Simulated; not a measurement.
# S6Cs2Be2, BLYP: a self-consistent calculation at fixed positions

Program: an electronic-structure code (development build), plane waves with its own PAW datasets. The cell is a known structure type with other elements put in, at an estimated volume. It was generated, and needn't be a real material.

## Input

Lengths are in Å, energies in eV and positions fractional. Keys for the starting density, mixing and convergence are left out.

```yaml
crystal:
  lattice:
    - [6.040391, 0.0, 0.0]
    - [0.0, 7.034699, 0.0]
    - [-2.868395, 0.0, 8.843771]
  atoms:
    - { symbol: S, position: [0.907, 0.25, 0.6392] }
    - { symbol: S, position: [0.093, 0.75, 0.3608] }
    - { symbol: Cs, position: [0.1822, 0.75, 0.769] }
    - { symbol: Cs, position: [0.8178, 0.25, 0.231] }
    - { symbol: S, position: [0.6969, 0.4513, 0.8276] }
    - { symbol: S, position: [0.3031, 0.9513, 0.1724] }
    - { symbol: S, position: [0.3031, 0.5487, 0.1724] }
    - { symbol: S, position: [0.6969, 0.0487, 0.8276] }
    - { symbol: Be, position: [0.761, 0.25, 0.7614] }
    - { symbol: Be, position: [0.239, 0.75, 0.2386] }
kpoints:
  mp_grid: { grid: [3, 3, 2], shift: [0.0, 0.5, 0.5] }
magnetization:
  spin_polarized: false
scf:
  occupations: { method: fermi_dirac }
  lower_state_search: "off"
hamiltonian:
  pseudopotentials: { kind: paw }
  xc: blyp
basis:
  ecutwfc: 420
```

## Result

- Free energy: -17000.9453 eV per cell, -1700.0945 eV per atom (its zero depends on the PAW datasets)
- Energy extrapolated to zero smearing: -17000.6920 eV per cell
- Valence electrons: 58
- k-points at the start of the run: 6
- Spin: not polarised

Electrons near each atom are the smooth valence density's integral over a sphere (radii in Å: S 1.32, Cs 1.40, Be 1.31). The spheres may overlap, only waves up to 11 Å⁻¹ are summed, and the values aren't ionic charges.

| Atom | Electrons |
|---|---|
| S 1 | 5.33 |
| S 2 | 5.33 |
| Cs 3 | 6.67 |
| Cs 4 | 6.67 |
| S 5 | 5.32 |
| S 6 | 5.32 |
| S 7 | 5.32 |
| S 8 | 5.32 |
| Be 9 | 4.75 |
| Be 10 | 4.75 |

Long-wave Fourier components of the smooth valence density, as its integral over the cell times exp(-iG·r), in electrons:

| h k l | d, Å | Re | Im |
|---|---|---|---|
| 0 0 1 | 8.844 | 5.33 | 0.00 |
| 1 0 0 | 5.746 | 7.14 | 0.00 |
| 1 0 -1 | 5.686 | 4.23 | 0.00 |
| 0 1 1 | 5.505 | 2.98 | 0.00 |
| 0 1 -1 | 5.505 | -2.98 | 0.00 |
| 1 1 0 | 4.450 | 21.2 | 0.00 |
| 1 -1 0 | 4.450 | -21.2 | 0.00 |
| 1 1 -1 | 4.422 | 0.68 | 0.00 |
| 1 -1 -1 | 4.422 | -0.68 | 0.00 |
| 0 0 2 | 4.422 | -23.1 | 0.00 |
| 1 0 1 | 4.255 | -16.0 | 0.00 |
| 1 0 -2 | 4.183 | 4.14 | 0.00 |
| 0 1 2 | 3.744 | -5.25 | 0.00 |
| 0 1 -2 | 3.744 | 5.25 | 0.00 |

This state isn't known to be the ground state.
